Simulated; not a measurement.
# Cu4Se7Sn2, r2SCAN: a self-consistent calculation at fixed positions

Program: an electronic-structure code (development build), plane waves with its own PAW datasets. The cell is a crystal's, with a point defect. It was generated, and needn't be a real material.

## Input

Lengths are in Å, energies in eV and positions fractional. Keys for the starting density, mixing and convergence are left out.

```yaml
crystal:
  lattice:
    - [-0.014293, 5.660161, 0.194244]
    - [6.106429, -2.846042, -0.242073]
    - [1.419858, -0.306415, -8.674824]
  atoms:
    - { symbol: Cu, position: [0.245837, 0.014138, 0.484928] }
    - { symbol: Cu, position: [0.419565, 0.283398, 0.079701] }
    - { symbol: Cu, position: [0.090614, 0.713103, 0.922493] }
    - { symbol: Cu, position: [0.536642, 0.573966, 0.641091] }
    - { symbol: Se, position: [0.35676, 0.713447, 0.437663] }
    - { symbol: Se, position: [0.650563, 0.280297, 0.534546] }
    - { symbol: Se, position: [0.467025, 0.967642, 0.98301] }
    - { symbol: Se, position: [0.09936, 0.149082, 0.303803] }
    - { symbol: Se, position: [0.966037, 0.857372, 0.687694] }
    - { symbol: Se, position: [0.792233, 0.570045, 0.142334] }
    - { symbol: Se, position: [0.23085, 0.440849, 0.854278] }
    - { symbol: Sn, position: [0.702288, 0.8449, 0.235242] }
    - { symbol: Sn, position: [0.81446, 0.139124, 0.773216] }
kpoints:
  mp_grid: { grid: [4, 3, 2], shift: [0.0, 0.5, 0.5] }
magnetization:
  spin_polarized: false
scf:
  occupations: { method: fermi_dirac }
  lower_state_search: "off"
hamiltonian:
  pseudopotentials: { kind: paw }
  xc: r2scan
total_charge: 1
basis:
  ecutwfc: 500
```

## Result

- Free energy: -76959.6791 eV per cell, -5919.9753 eV per atom (its zero depends on the PAW datasets)
- Energy extrapolated to zero smearing: -76959.5615 eV per cell
- Valence electrons: 215
- k-points at the start of the run: 12
- Spin: not polarised

Electrons near each atom are the smooth valence density's integral over a sphere (radii in Å: Cu 1.40, Se 1.40, Sn 1.40). The spheres may overlap, only waves up to 11 Å⁻¹ are summed, and the values aren't ionic charges.

| Atom | Electrons |
|---|---|
| Cu 1 | 19.27 |
| Cu 2 | 18.46 |
| Cu 3 | 18.76 |
| Cu 4 | 18.54 |
| Se 5 | 15.09 |
| Se 6 | 15.06 |
| Se 7 | 15.21 |
| Se 8 | 15.44 |
| Se 9 | 15.19 |
| Se 10 | 15.13 |
| Se 11 | 15.08 |
| Sn 12 | 12.33 |
| Sn 13 | 12.29 |

Long-wave Fourier components of the smooth valence density, as its integral over the cell times exp(-iG·r), in electrons:

| h k l | d, Å | Re | Im |
|---|---|---|---|
| 0 0 1 | 8.623 | -0.40 | 11.1 |
| 0 1 0 | 5.996 | 7.33 | 10.2 |
| 0 1 1 | 5.414 | -23.6 | -10.8 |
| 1 0 0 | 5.125 | -15.8 | -17.8 |
| 1 -1 0 | 5.097 | 17.3 | -23.2 |
| 1 -1 -1 | 4.687 | -5.50 | 7.74 |
| 0 1 -1 | 4.545 | -6.09 | 10.7 |
| 1 0 1 | 4.437 | 7.41 | 7.76 |
| 1 0 -1 | 4.374 | 5.88 | -9.05 |
| 0 0 2 | 4.312 | 19.3 | -6.91 |
| 1 -1 1 | 4.140 | -22.9 | -14.9 |
| 0 1 2 | 3.855 | -1.43 | 15.7 |
| 1 -1 -2 | 3.548 | -8.60 | -4.78 |
| 1 0 2 | 3.326 | 8.79 | -6.54 |

This state isn't known to be the ground state.
